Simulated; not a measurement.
# Ag4Pr2, PBE: a self-consistent calculation at fixed positions

Program: an electronic-structure code (development build), plane waves with its own PAW datasets. The cell is a known structure type with other elements put in, then strained and with its atoms displaced. It was generated, and needn't be a real material.

## Input

Lengths are in Å, energies in eV and positions fractional. Keys for the starting density, mixing and convergence are left out.

```yaml
crystal:
  lattice:
    - [0.011283, 3.953351, 4.042442]
    - [4.06136, -0.031566, 4.08529]
    - [4.046071, 3.980912, -0.016278]
  atoms:
    - { symbol: Ag, position: [0.598322, 0.613651, 0.666298] }
    - { symbol: Ag, position: [0.150021, 0.645809, 0.588633] }
    - { symbol: Ag, position: [0.63406, 0.620653, 0.130621] }
    - { symbol: Ag, position: [0.608339, 0.127978, 0.629958] }
    - { symbol: Pr, position: [0.9894, 0.003489, 0.986742] }
    - { symbol: Pr, position: [0.236964, 0.266783, 0.263338] }
kpoints:
  mp_grid: { grid: [4, 4, 4], shift: [0.5, 0.5, 0.0] }
magnetization:
  spin_polarized: false
scf:
  occupations: { method: fermi_dirac }
  lower_state_search: "off"
hamiltonian:
  pseudopotentials: { kind: paw }
  xc: pbe
basis:
  ecutwfc: 420
```

## Result

- Free energy: -44230.9329 eV per cell, -7371.8222 eV per atom (its zero depends on the PAW datasets)
- Energy extrapolated to zero smearing: -44230.4451 eV per cell
- Valence electrons: 102
- k-points at the start of the run: 32
- Spin: not polarised

Electrons near each atom are the smooth valence density's integral over a sphere (radii in Å: Ag 1.40, Pr 1.40). The spheres may overlap, only waves up to 11 Å⁻¹ are summed, and the values aren't ionic charges.

| Atom | Electrons |
|---|---|
| Ag 1 | 18.16 |
| Ag 2 | 18.16 |
| Ag 3 | 18.15 |
| Ag 4 | 18.14 |
| Pr 5 | 10.44 |
| Pr 6 | 10.44 |

Long-wave Fourier components of the smooth valence density, as its integral over the cell times exp(-iG·r), in electrons:

| h k l | d, Å | Re | Im |
|---|---|---|---|
| 0 1 0 | 4.692 | -14.3 | 13.6 |
| 0 0 1 | 4.669 | -13.5 | 14.1 |
| 1 1 1 | 4.643 | -13.3 | -12.0 |
| 1 0 0 | 4.626 | -17.0 | 10.0 |
| 1 1 0 | 4.072 | 6.11 | 0.30 |
| 0 1 1 | 4.048 | -0.36 | 2.30 |
| 1 0 1 | 3.983 | -0.06 | 1.20 |
| 1 2 1 | 2.880 | 10.1 | -4.40 |
| 0 1 -1 | 2.868 | 8.92 | -1.90 |
| 1 0 -1 | 2.861 | 9.96 | 12.3 |
| 1 -1 0 | 2.840 | 10.1 | 0.36 |
| 1 1 2 | 2.838 | 10.4 | 7.00 |
| 2 1 1 | 2.826 | 10.3 | 2.11 |
| 1 2 0 | 2.464 | 14.1 | 25.3 |

This state isn't known to be the ground state.
